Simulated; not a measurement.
# Cs2Cr4O8, PBE +U: a self-consistent calculation at fixed positions

Program: an electronic-structure code (development build), plane waves with its own PAW datasets. The cell is a known structure type with other elements put in, at an estimated volume. It was generated, and needn't be a real material.

## Input

Lengths are in Å, energies in eV and positions fractional. Keys for the starting density, mixing and convergence are left out.

```yaml
crystal:
  lattice:
    - [5.33060298, 0.0, 0.0]
    - [-2.66530149, 4.61644095, 0.0]
    - [0.0, 0.0, 8.95610703]
  atoms:
    - { symbol: Cs, position: [0.0, 0.0, 0.25] }
    - { symbol: Cs, position: [0.0, 0.0, 0.75] }
    - { symbol: Cr, position: [0.33333, 0.66667, 0.046] }
    - { symbol: Cr, position: [0.66667, 0.33333, 0.546] }
    - { symbol: Cr, position: [0.33333, 0.66667, 0.454] }
    - { symbol: Cr, position: [0.66667, 0.33333, 0.954] }
    - { symbol: O, position: [0.33333, 0.66667, 0.25] }
    - { symbol: O, position: [0.66667, 0.33333, 0.75] }
    - { symbol: O, position: [0.647, 0.0, 0.0] }
    - { symbol: O, position: [0.647, 0.647, 0.5] }
    - { symbol: O, position: [0.0, 0.647, 0.0] }
    - { symbol: O, position: [0.353, 0.0, 0.5] }
    - { symbol: O, position: [0.353, 0.353, 0.0] }
    - { symbol: O, position: [0.0, 0.353, 0.5] }
kpoints:
  mp_grid: { grid: [4, 4, 2], shift: [0.0, 0.0, 0.0] }
magnetization:
  spin_polarized: true
scf:
  occupations: { method: fermi_dirac, width: 0.0643 }
hamiltonian:
  pseudopotentials: { kind: paw }
  xc: pbe
  hubbard:
    projectors: all-electron-ortho-atomic
    sites: [{ species: Cr, l: d, u_eff: 6.24 }]
basis:
  ecutwfc: 420
```

## Result

- Free energy: -29376.5571 eV per cell, -2098.3255 eV per atom (its zero depends on the PAW datasets)
- Energy extrapolated to zero smearing: -29376.5551 eV per cell
- Valence electrons: 122
- k-points at the start of the run: 8
- Spin: collinear
- Total spin moment of the cell: about 10.0 μB

Electrons near each atom are the smooth valence density's integral over a sphere (radii in Å: Cs 1.40, Cr 1.40, O 0.95). The spheres may overlap, only waves up to 11 Å⁻¹ are summed, and the values aren't ionic charges. The spin moments are the program's own, from other spheres that don't overlap.

| Atom | Electrons | Spin moment, μB |
|---|---|---|
| Cs 1 | 6.76 | 0.00 |
| Cs 2 | 6.76 | 0.00 |
| Cr 3 | 14.97 | 2.10 |
| Cr 4 | 14.97 | 2.10 |
| Cr 5 | 14.97 | 2.10 |
| Cr 6 | 14.97 | 2.10 |
| O 7 | 5.73 | -0.20 |
| O 8 | 5.73 | -0.20 |
| O 9 | 5.81 | -0.12 |
| O 10 | 5.81 | -0.12 |
| O 11 | 5.81 | -0.12 |
| O 12 | 5.81 | -0.12 |
| O 13 | 5.81 | -0.12 |
| O 14 | 5.81 | -0.12 |

Long-wave Fourier components of the smooth valence density, as its integral over the cell times exp(-iG·r), in electrons:

| h k l | d, Å | Re | Im |
|---|---|---|---|
| 0 1 0 | 4.616 | -19.2 | 0.00 |
| 1 0 0 | 4.616 | -19.2 | 0.00 |
| 1 -1 0 | 4.616 | -19.2 | 0.00 |
| 0 0 2 | 4.478 | 48.3 | 0.00 |
| 0 1 1 | 4.103 | 19.8 | 0.00 |
| 0 1 -1 | 4.103 | -19.8 | 0.00 |
| 1 0 1 | 4.103 | -19.8 | 0.00 |
| 1 0 -1 | 4.103 | 19.8 | 0.00 |
| 1 -1 1 | 4.103 | 19.8 | 0.00 |
| 1 -1 -1 | 4.103 | -19.8 | 0.00 |
| 0 1 2 | 3.214 | -20.2 | 0.00 |
| 0 1 -2 | 3.214 | -20.2 | 0.00 |
| 1 0 2 | 3.214 | -20.2 | 0.00 |
| 1 0 -2 | 3.214 | -20.2 | 0.00 |

This state isn't known to be the ground state.
